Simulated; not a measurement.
# ZrZnCu2Na2H2F4, r2SCAN: a self-consistent calculation at fixed positions

Program: an electronic-structure code (development build), plane waves with its own PAW datasets. The cell is a stack of two films. It was generated, and needn't be a real material.

## Input

Lengths are in Å, energies in eV and positions fractional. Keys for the starting density, mixing and convergence are left out.

```yaml
crystal:
  lattice:
    - [3.908851, -0.037356, 0.070951]
    - [-1.922071, -3.396212, 0.014834]
    - [0.218403, -0.178822, 11.848687]
  atoms:
    - { symbol: Zr, position: [0.442302, 0.90795, 0.324193] }
    - { symbol: Zn, position: [0.111355, 0.225134, 0.139206] }
    - { symbol: Cu, position: [0.450801, 0.901054, 0.047182] }
    - { symbol: Cu, position: [0.772518, 0.568745, 0.232155] }
    - { symbol: Na, position: [0.386908, 0.998541, 0.583386] }
    - { symbol: Na, position: [0.73564, 0.674376, 0.885082] }
    - { symbol: H, position: [0.719165, 0.671587, 0.433189] }
    - { symbol: H, position: [0.063705, 0.346058, 0.734015] }
    - { symbol: F, position: [0.060883, 0.335724, 0.653393] }
    - { symbol: F, position: [0.386983, 0.993669, 0.951623] }
    - { symbol: F, position: [0.728552, 0.673352, 0.512939] }
    - { symbol: F, position: [0.060005, 0.344136, 0.814451] }
kpoints:
  mp_grid: { grid: [5, 5, 2], shift: [0.0, 0.0, 0.5] }
magnetization:
  spin_polarized: false
scf:
  occupations: { method: methfessel_paxton, width: 0.0391 }
  lower_state_search: "off"
hamiltonian:
  pseudopotentials: { kind: paw }
  xc: r2scan
basis:
  ecutwfc: 500
```

## Result

- Free energy: -27023.0092 eV per cell, -2251.9174 eV per atom (its zero depends on the PAW datasets)
- Energy extrapolated to zero smearing: -27023.0091 eV per cell
- Valence electrons: 110
- k-points at the start of the run: 25
- Spin: not polarised

Electrons near each atom are the smooth valence density's integral over a sphere (radii in Å: Zr 1.40, Zn 1.40, Cu 1.40, Na 1.40, H 0.66, F 0.96). The spheres may overlap, only waves up to 11 Å⁻¹ are summed, and the values aren't ionic charges.

| Atom | Electrons |
|---|---|
| Zr 1 | 10.03 |
| Zn 2 | 11.42 |
| Cu 3 | 22.31 |
| Cu 4 | 18.92 |
| Na 5 | 8.32 |
| Na 6 | 8.36 |
| H 7 | 1.13 |
| H 8 | 1.76 |
| F 9 | 6.95 |
| F 10 | 8.23 |
| F 11 | 6.87 |
| F 12 | 6.95 |

Long-wave Fourier components of the smooth valence density, as its integral over the cell times exp(-iG·r), in electrons:

| h k l | d, Å | Re | Im |
|---|---|---|---|
| 0 0 1 | 11.839 | 18.8 | -17.8 |
| 0 0 2 | 5.920 | -0.58 | -13.8 |
| 0 0 3 | 3.946 | -2.11 | 17.3 |
| 1 0 0 | 3.417 | -11.5 | 2.79 |
| 0 1 0 | 3.413 | 5.41 | 11.8 |
| 1 -1 0 | 3.364 | -9.41 | -3.37 |
| 1 0 1 | 3.325 | 3.01 | 2.34 |
| 0 1 1 | 3.306 | 19.2 | 3.75 |
| 0 1 -1 | 3.254 | -0.76 | 0.83 |
| 1 -1 1 | 3.250 | -19.6 | 4.26 |
| 1 0 -1 | 3.244 | -16.4 | -13.3 |
| 1 -1 -1 | 3.222 | 5.71 | 6.65 |
| 1 0 2 | 3.021 | -35.2 | -14.9 |
| 0 1 2 | 2.995 | 16.3 | 5.86 |

This state isn't known to be the ground state.
